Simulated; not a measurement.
# Ti4V2B4, a composed functional: a self-consistent calculation at fixed positions

Program: an electronic-structure code (development build), plane waves with its own PAW datasets. The cell is a known structure type with other elements put in, at an estimated volume. It was generated, and needn't be a real material.

## Input

Lengths are in Å, energies in eV and positions fractional. Keys for the starting density, mixing and convergence are left out.

```yaml
crystal:
  lattice:
    - [5.849857, 0.0, 0.0]
    - [0.0, 5.849857, 0.0]
    - [0.0, 0.0, 3.16297]
  atoms:
    - { symbol: Ti, position: [0.18, 0.68, 0.5] }
    - { symbol: Ti, position: [0.32, 0.18, 0.5] }
    - { symbol: Ti, position: [0.82, 0.32, 0.5] }
    - { symbol: Ti, position: [0.68, 0.82, 0.5] }
    - { symbol: V, position: [0.0, 0.0, 0.0] }
    - { symbol: V, position: [0.5, 0.5, 0.0] }
    - { symbol: B, position: [0.389, 0.889, 0.0] }
    - { symbol: B, position: [0.111, 0.389, 0.0] }
    - { symbol: B, position: [0.611, 0.111, 0.0] }
    - { symbol: B, position: [0.889, 0.611, 0.0] }
kpoints:
  mp_grid: { grid: [3, 3, 6], shift: [0.0, 0.0, 0.0] }
magnetization:
  spin_polarized: false
scf:
  occupations: { method: fermi_dirac, width: 0.0593 }
  lower_state_search: "off"
hamiltonian:
  pseudopotentials: { kind: paw }
  xc: { exchange: r2scan, correlation: pbe }
basis:
  ecutwfc: 500
```

## Result

- Free energy: -16483.7102 eV per cell, -1648.3710 eV per atom (its zero depends on the PAW datasets)
- Energy extrapolated to zero smearing: -16483.6577 eV per cell
- Valence electrons: 86
- k-points at the start of the run: 12
- Spin: not polarised

Electrons near each atom are the smooth valence density's integral over a sphere (radii in Å: Ti 1.40, V 1.40, B 1.15). The spheres may overlap, only waves up to 11 Å⁻¹ are summed, and the values aren't ionic charges.

| Atom | Electrons |
|---|---|
| Ti 1 | 11.32 |
| Ti 2 | 11.32 |
| Ti 3 | 11.32 |
| Ti 4 | 11.32 |
| V 5 | 12.57 |
| V 6 | 12.57 |
| B 7 | 3.12 |
| B 8 | 3.12 |
| B 9 | 3.12 |
| B 10 | 3.12 |

Long-wave Fourier components of the smooth valence density, as its integral over the cell times exp(-iG·r), in electrons:

| h k l | d, Å | Re | Im |
|---|---|---|---|
| 1 1 0 | 4.136 | 8.90 | 0.00 |
| 1 -1 0 | 4.136 | 8.90 | 0.00 |
| 0 0 1 | 3.163 | -6.99 | 0.00 |
| 0 2 0 | 2.925 | -0.93 | 0.00 |
| 2 0 0 | 2.925 | -0.93 | 0.00 |
| 1 2 0 | 2.616 | -15.1 | 0.00 |
| 1 -2 0 | 2.616 | 15.1 | 0.00 |
| 2 1 0 | 2.616 | 15.1 | 0.00 |
| 2 -1 0 | 2.616 | -15.1 | 0.00 |
| 1 1 1 | 2.513 | 16.4 | 0.00 |
| 1 1 -1 | 2.513 | 16.4 | 0.00 |
| 1 -1 1 | 2.513 | 16.4 | 0.00 |
| 1 -1 -1 | 2.513 | 16.4 | 0.00 |
| 0 2 1 | 2.147 | 25.9 | 0.00 |

This state isn't known to be the ground state.
